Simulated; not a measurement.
# BaAs2Pd2O8, PBE: a self-consistent calculation at fixed positions

Program: an electronic-structure code (development build), plane waves with its own PAW datasets. The cell is a known structure type with other elements put in, then strained and with its atoms displaced. It was generated, and needn't be a real material.

## Input

Lengths are in Å, energies in eV and positions fractional. Keys for the starting density, mixing and convergence are left out.

```yaml
crystal:
  lattice:
    - [5.116002, -0.043732, 0.026978]
    - [-2.595874, 4.440779, -0.074269]
    - [-2.52769, 1.383141, 8.161793]
  atoms:
    - { symbol: Ba, position: [0.991921, 0.997401, 0.011476] }
    - { symbol: As, position: [0.440364, 0.552494, 0.289456] }
    - { symbol: As, position: [0.579894, 0.424749, 0.719745] }
    - { symbol: Pd, position: [0.166263, 0.827791, 0.503224] }
    - { symbol: Pd, position: [0.816291, 0.165633, 0.521001] }
    - { symbol: O, position: [0.328998, 0.630125, 0.064984] }
    - { symbol: O, position: [0.631872, 0.360245, 0.936404] }
    - { symbol: O, position: [0.445781, 0.203727, 0.345292] }
    - { symbol: O, position: [0.767709, 0.875488, 0.347474] }
    - { symbol: O, position: [0.104225, 0.540203, 0.353023] }
    - { symbol: O, position: [0.531488, 0.784094, 0.669191] }
    - { symbol: O, position: [0.202595, 0.133302, 0.64823] }
    - { symbol: O, position: [0.892033, 0.431908, 0.661928] }
kpoints:
  mp_grid: { grid: [4, 4, 3], shift: [0.0, 0.0, 0.0] }
magnetization:
  spin_polarized: false
scf:
  occupations: { method: fermi_dirac }
  lower_state_search: "off"
hamiltonian:
  pseudopotentials: { kind: paw }
  xc: pbe
basis:
  ecutwfc: 420
```

## Result

- Free energy: -34139.8694 eV per cell, -2626.1438 eV per atom (its zero depends on the PAW datasets)
- Energy extrapolated to zero smearing: -34139.7419 eV per cell
- Valence electrons: 124
- k-points at the start of the run: 26
- Spin: not polarised

Electrons near each atom are the smooth valence density's integral over a sphere (radii in Å: Ba 1.40, As 1.40, Pd 1.40, O 0.95). The spheres may overlap, only waves up to 11 Å⁻¹ are summed, and the values aren't ionic charges.

| Atom | Electrons |
|---|---|
| Ba 1 | 7.28 |
| As 2 | 15.60 |
| As 3 | 15.44 |
| Pd 4 | 17.45 |
| Pd 5 | 17.68 |
| O 6 | 5.57 |
| O 7 | 5.62 |
| O 8 | 5.72 |
| O 9 | 5.72 |
| O 10 | 5.61 |
| O 11 | 5.62 |
| O 12 | 5.70 |
| O 13 | 5.75 |

Long-wave Fourier components of the smooth valence density, as the integral over the cell of the density times exp(-iG·r), in electrons:

| h k l | d, Å | Re | Im |
|---|---|---|---|
| 0 0 1 | 8.193 | -39.7 | 2.55 |
| 1 -1 -1 | 4.371 | -2.07 | 3.62 |
| 0 1 0 | 4.368 | -9.20 | -2.31 |
| 1 0 0 | 4.322 | -8.67 | 1.12 |
| 1 -1 0 | 4.223 | 1.87 | -0.84 |
| 1 0 -1 | 4.144 | 4.77 | -1.35 |
| 0 1 1 | 4.121 | 3.49 | 1.22 |
| 0 0 2 | 4.096 | 7.51 | -3.12 |
| 0 1 -1 | 3.634 | -22.8 | -0.38 |
| 1 -1 -2 | 3.571 | -26.9 | -3.45 |
| 1 0 1 | 3.566 | -21.7 | 0.70 |
| 1 -1 1 | 3.341 | 29.1 | -3.34 |
| 1 0 -2 | 3.284 | 29.3 | 2.67 |
| 0 1 2 | 3.242 | 26.6 | -1.89 |

This state isn't known to be the ground state.
